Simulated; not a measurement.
# RbNbO3, PBE with spin-orbit coupling: a self-consistent calculation at fixed positions

Program: an electronic-structure code (development build), plane waves with its own PAW datasets. The cell matches entry 1568981 of the Crystallography Open Database, at 1.023 times its volume per atom.

## Input

Lengths are in Å, energies in eV and positions fractional. Keys for the starting density, mixing and convergence are left out.

```yaml
crystal:
  lattice:
    - [-4.02234532, 0.0, 0.0]
    - [0.0, -2.93363194, 2.95461273]
    - [0.0, 2.93363194, 2.95461273]
  atoms:
    - { symbol: Rb, position: [0.0, 0.0, 0.0] }
    - { symbol: Nb, position: [0.5, 0.5206, 0.5206], spin: 1, spin_axis: [0.0, 0.70458, 0.70962] }
    - { symbol: O, position: [0.0, 0.4644, 0.4644] }
    - { symbol: O, position: [0.5, 0.9632, 0.4906] }
    - { symbol: O, position: [0.5, 0.4906, 0.9632] }
kpoints:
  mp_grid: { grid: [5, 4, 4], shift: [0.0, 0.0, 0.0] }
magnetization:
  noncollinear: true
  spin_orbit: true
scf:
  occupations: { method: fermi_dirac }
hamiltonian:
  pseudopotentials: { kind: paw_fr }
  xc: pbe
basis:
  ecutwfc: 420
```

## Result

- Free energy: -9528.2510 eV per cell, -1905.6502 eV per atom (its zero depends on the PAW datasets)
- Energy extrapolated to zero smearing: -9528.2510 eV per cell
- Valence electrons: 40
- k-points at the start of the run: 50
- Spin: spinor wavefunctions, with every site's spin moment under 0.01 μB

Electrons near each atom are the smooth valence density's integral over a sphere (radii in Å: Rb 1.40, Nb 1.40, O 0.95). The spheres may overlap, only waves up to 11 Å⁻¹ are summed, and the values aren't ionic charges.

| Atom | Electrons |
|---|---|
| Rb 1 | 7.56 |
| Nb 2 | 12.00 |
| O 3 | 5.71 |
| O 4 | 5.74 |
| O 5 | 5.74 |

Long-wave Fourier components of the smooth valence density, as its integral over the cell times exp(-iG·r), in electrons:

| h k l | d, Å | Re | Im |
|---|---|---|---|
| 0 0 1 | 4.163 | -8.07 | 0.90 |
| 0 1 0 | 4.163 | -8.07 | 0.90 |
| 1 0 0 | 4.022 | -7.98 | 0.00 |
| 0 1 1 | 2.955 | 5.87 | -2.39 |
| 0 1 -1 | 2.934 | 6.20 | 0.00 |
| 1 0 1 | 2.893 | 6.08 | -2.61 |
| 1 0 -1 | 2.893 | 6.08 | 2.61 |
| 1 1 0 | 2.893 | 6.08 | -2.61 |
| 1 -1 0 | 2.893 | 6.08 | 2.61 |
| 1 1 1 | 2.381 | 8.55 | 5.13 |
| 1 -1 -1 | 2.381 | 8.55 | -5.13 |
| 1 1 -1 | 2.370 | 8.91 | 0.00 |
| 1 -1 1 | 2.370 | 8.91 | 0.00 |
| 0 0 2 | 2.082 | 14.9 | 2.22 |

This state isn't known to be the ground state.
